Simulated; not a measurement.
# Sb2Te4Sn, r2SCAN: a self-consistent calculation at fixed positions

Program: an electronic-structure code (development build), plane waves with its own PAW datasets. The cell is strained, with displaced atoms. It was generated, and needn't be a real material.

## Input

Lengths are in Å, energies in eV and positions fractional. Keys for the starting density, mixing and convergence are left out.

```yaml
crystal:
  lattice:
    - [4.272868, 0.145313, 0.039667]
    - [-2.010589, 3.791636, -0.044857]
    - [-1.966558, 1.122253, 14.128719]
  atoms:
    - { symbol: Sb, position: [0.465773, 0.662261, 0.290645] }
    - { symbol: Sb, position: [0.581051, 0.417924, 0.70588] }
    - { symbol: Te, position: [0.131411, 0.839534, 0.448832] }
    - { symbol: Te, position: [0.789499, 0.124327, 0.562249] }
    - { symbol: Sn, position: [0.02681, 0.013217, 0.00074] }
    - { symbol: Te, position: [0.264513, 0.667089, 0.852167] }
    - { symbol: Te, position: [0.742207, 0.283727, 0.140437] }
kpoints:
  mp_grid: { grid: [5, 5, 2], shift: [0.0, 0.5, 0.0] }
magnetization:
  spin_polarized: false
scf:
  occupations: { method: gaussian, width: 0.0934 }
  lower_state_search: "off"
hamiltonian:
  pseudopotentials: { kind: paw }
  xc: r2scan
basis:
  ecutwfc: 500
```

## Result

- Free energy: -47015.3803 eV per cell, -6716.4829 eV per atom (its zero depends on the PAW datasets)
- Energy extrapolated to zero smearing: -47015.3764 eV per cell
- Valence electrons: 108
- k-points at the start of the run: 26
- Spin: not polarised

Electrons near each atom are the smooth valence density's integral over a sphere (radii in Å: Sb 1.40, Te 1.40, Sn 1.40). The spheres may overlap, only waves up to 11 Å⁻¹ are summed, and the values aren't ionic charges.

| Atom | Electrons |
|---|---|
| Sb 1 | 12.83 |
| Sb 2 | 12.86 |
| Te 3 | 14.02 |
| Te 4 | 14.05 |
| Sn 5 | 12.01 |
| Te 6 | 14.02 |
| Te 7 | 14.02 |

Long-wave Fourier components of the smooth valence density, as the integral over the cell of the density times exp(-iG·r), in electrons:

| h k l | d, Å | Re | Im |
|---|---|---|---|
| 0 0 1 | 14.154 | -4.01 | 1.31 |
| 0 0 2 | 7.077 | 4.13 | -2.40 |
| 0 0 3 | 4.718 | -7.26 | 0.03 |
| 0 1 0 | 3.846 | 1.02 | 3.29 |
| 1 0 0 | 3.831 | -1.03 | 3.86 |
| 0 1 1 | 3.786 | -1.06 | -9.38 |
| 1 0 -1 | 3.775 | 0.08 | -3.51 |
| 0 1 -1 | 3.642 | -7.41 | 0.50 |
| 1 0 1 | 3.625 | 7.42 | -4.76 |
| 1 -1 -1 | 3.611 | -0.75 | 0.84 |
| 1 -1 0 | 3.593 | -9.64 | 2.38 |
| 0 0 4 | 3.538 | 2.85 | -1.92 |
| 0 1 2 | 3.494 | -3.63 | -5.55 |
| 1 0 -2 | 3.488 | -3.24 | -3.58 |

This state isn't known to be the ground state.
